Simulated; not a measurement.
# Fe2Se2, HSE06: a self-consistent calculation at fixed positions

Program: an electronic-structure code (development build), plane waves with its own PAW datasets. The cell is strained, with displaced atoms. It was generated, and needn't be a real material.

## Input

Lengths are in Å, energies in eV and positions fractional. Keys for the starting density, mixing and convergence are left out.

```yaml
crystal:
  lattice:
    - [3.794929, -0.027069, 0.01939]
    - [-0.027069, 3.683434, -0.029386]
    - [0.028376, -0.043004, 5.394984]
  atoms:
    - { symbol: Fe, position: [0.993254, 0.998042, 0.003051], spin: 4.0 }
    - { symbol: Fe, position: [0.509677, 0.498547, 0.010233], spin: -4.0 }
    - { symbol: Se, position: [0.002038, 0.501151, 0.268868] }
    - { symbol: Se, position: [0.498638, 0.99777, 0.721227] }
kpoints:
  mp_grid: { grid: [5, 5, 4], shift: [0, 0, 0] }
magnetization:
  spin_polarized: true
scf:
  occupations: { method: fermi_dirac }
hamiltonian:
  pseudopotentials: { kind: paw }
  xc: hse06
basis:
  ecutwfc: 420
```

## Result

- Free energy: -19900.6253 eV per cell, -4975.1563 eV per atom (its zero depends on the PAW datasets)
- Energy extrapolated to zero smearing: -19900.6252 eV per cell
- Valence electrons: 64
- k-points at the start of the run: 51
- Spin: collinear
- Total spin moment of the cell: about 0.0 μB

Electrons near each atom are the smooth valence density's integral over a sphere (radii in Å: Fe 1.40, Se 1.40). The spheres may overlap, only waves up to 11 Å⁻¹ are summed, and the values aren't ionic charges. The spin moments are the program's own, from other spheres that don't overlap.

| Atom | Electrons | Spin moment, μB |
|---|---|---|
| Fe 1 | 15.84 | 3.03 |
| Fe 2 | 15.82 | -3.04 |
| Se 3 | 15.39 | 0.00 |
| Se 4 | 15.25 | 0.00 |

Long-wave Fourier components of the smooth valence density, as the integral over the cell of the density times exp(-iG·r), in electrons:

| h k l | d, Å | Re | Im |
|---|---|---|---|
| 0 0 1 | 5.394 | 24.1 | -1.29 |
| 1 0 0 | 3.795 | 0.01 | 1.06 |
| 0 1 0 | 3.683 | 0.01 | 0.30 |
| 1 0 1 | 3.119 | 0.72 | -20.4 |
| 1 0 -1 | 3.089 | 0.70 | 22.7 |
| 0 1 -1 | 3.064 | -0.57 | -22.4 |
| 0 1 1 | 3.019 | -0.71 | 22.2 |
| 0 0 2 | 2.697 | 1.87 | -2.99 |
| 1 -1 0 | 2.662 | 1.14 | -0.31 |
| 1 1 0 | 2.624 | 1.16 | 0.01 |
| 1 -1 1 | 2.405 | 22.4 | -1.13 |
| 1 -1 -1 | 2.370 | 22.2 | 0.32 |
| 1 1 -1 | 2.364 | 21.8 | 0.76 |
| 1 1 1 | 2.356 | 22.4 | -0.67 |

This state isn't known to be the ground state.
